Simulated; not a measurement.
# O3CoTb, r2SCAN with spin-orbit coupling: a self-consistent calculation at fixed positions

Program: an electronic-structure code (development build), plane waves with its own PAW datasets. The cell is a known structure type with other elements put in, then strained and with its atoms displaced. It was generated, and needn't be a real material.

## Input

Lengths are in Å, energies in eV and positions fractional. Keys for the starting density, mixing and convergence are left out.

```yaml
crystal:
  lattice:
    - [3.668499, -0.002043, 0.001014]
    - [-0.002043, 3.663616, -0.000716]
    - [0.001014, -0.000716, 3.66859]
  atoms:
    - { symbol: O, position: [0.516005, 0.538569, 0.005814] }
    - { symbol: O, position: [0.013215, 0.514456, 0.510696] }
    - { symbol: O, position: [0.460532, 0.018473, 0.468331] }
    - { symbol: Co, position: [0.55659, 0.536389, 0.503101], spin: 3, spin_axis: [-0.01568, 0.52735, 0.8495] }
    - { symbol: Tb, position: [0.029031, 0.999906, 0.093171], spin: 6, spin_axis: [-0.01568, 0.52735, 0.8495] }
kpoints:
  mp_grid: { grid: [5, 5, 5], shift: [0.5, 0.0, 0.5] }
magnetization:
  noncollinear: true
  spin_orbit: true
scf:
  occupations: { method: fermi_dirac }
hamiltonian:
  pseudopotentials: { kind: paw_fr }
  xc: r2scan
basis:
  ecutwfc: 500
```

## Result

- Free energy: -16776.5127 eV per cell, -3355.3025 eV per atom (its zero depends on the PAW datasets)
- Energy extrapolated to zero smearing: -16776.5023 eV per cell
- Valence electrons: 54
- k-points at the start of the run: 125
- Spin: spinor wavefunctions
- Total spin moment of the cell: about (-0.1, 3.1, 5.1) μB

Electrons near each atom are the smooth valence density's integral over a sphere (radii in Å: O 0.95, Co 1.39, Tb 1.40). The spheres may overlap, only waves up to 11 Å⁻¹ are summed, and the values aren't ionic charges. The spin moments are the program's own, under a smooth weight round each atom that overlaps its neighbours', so an atom can show some of a neighbour's spin and they needn't add up to the total.

| Atom | Electrons | Spin moment (x, y, z), μB |
|---|---|---|
| O 1 | 5.82 | 0.00, 0.02, 0.03 |
| O 2 | 5.90 | 0.00, 0.03, 0.05 |
| O 3 | 5.86 | 0.00, 0.07, 0.11 |
| Co 4 | 18.89 | 0.00, 0.01, 0.02 |
| Tb 5 | 16.83 | -0.09, 3.03, 4.88 |

Long-wave Fourier components of the smooth valence density, as its integral over the cell times exp(-iG·r), in electrons:

| h k l | d, Å | Re | Im |
|---|---|---|---|
| 0 0 1 | 3.669 | -7.47 | -7.89 |
| 1 0 0 | 3.668 | -4.65 | 1.19 |
| 0 1 0 | 3.664 | -4.96 | 4.18 |
| 1 0 1 | 2.595 | 13.6 | -8.38 |
| 1 -1 0 | 2.594 | 17.5 | -4.25 |
| 1 0 -1 | 2.593 | 16.1 | 0.71 |
| 0 1 -1 | 2.593 | 15.9 | 5.26 |
| 0 1 1 | 2.592 | 15.7 | -8.32 |
| 1 1 0 | 2.591 | 15.3 | -9.41 |
| 1 -1 1 | 2.119 | 5.34 | -2.25 |
| 1 -1 -1 | 2.117 | 7.35 | 5.70 |
| 1 1 1 | 2.116 | 7.05 | -0.84 |
| 1 1 -1 | 2.116 | 8.81 | 7.07 |
| 0 0 2 | 1.834 | 19.2 | -6.00 |

This state isn't known to be the ground state. An open f shell has many self-consistent states, and a run often ends in a higher one.
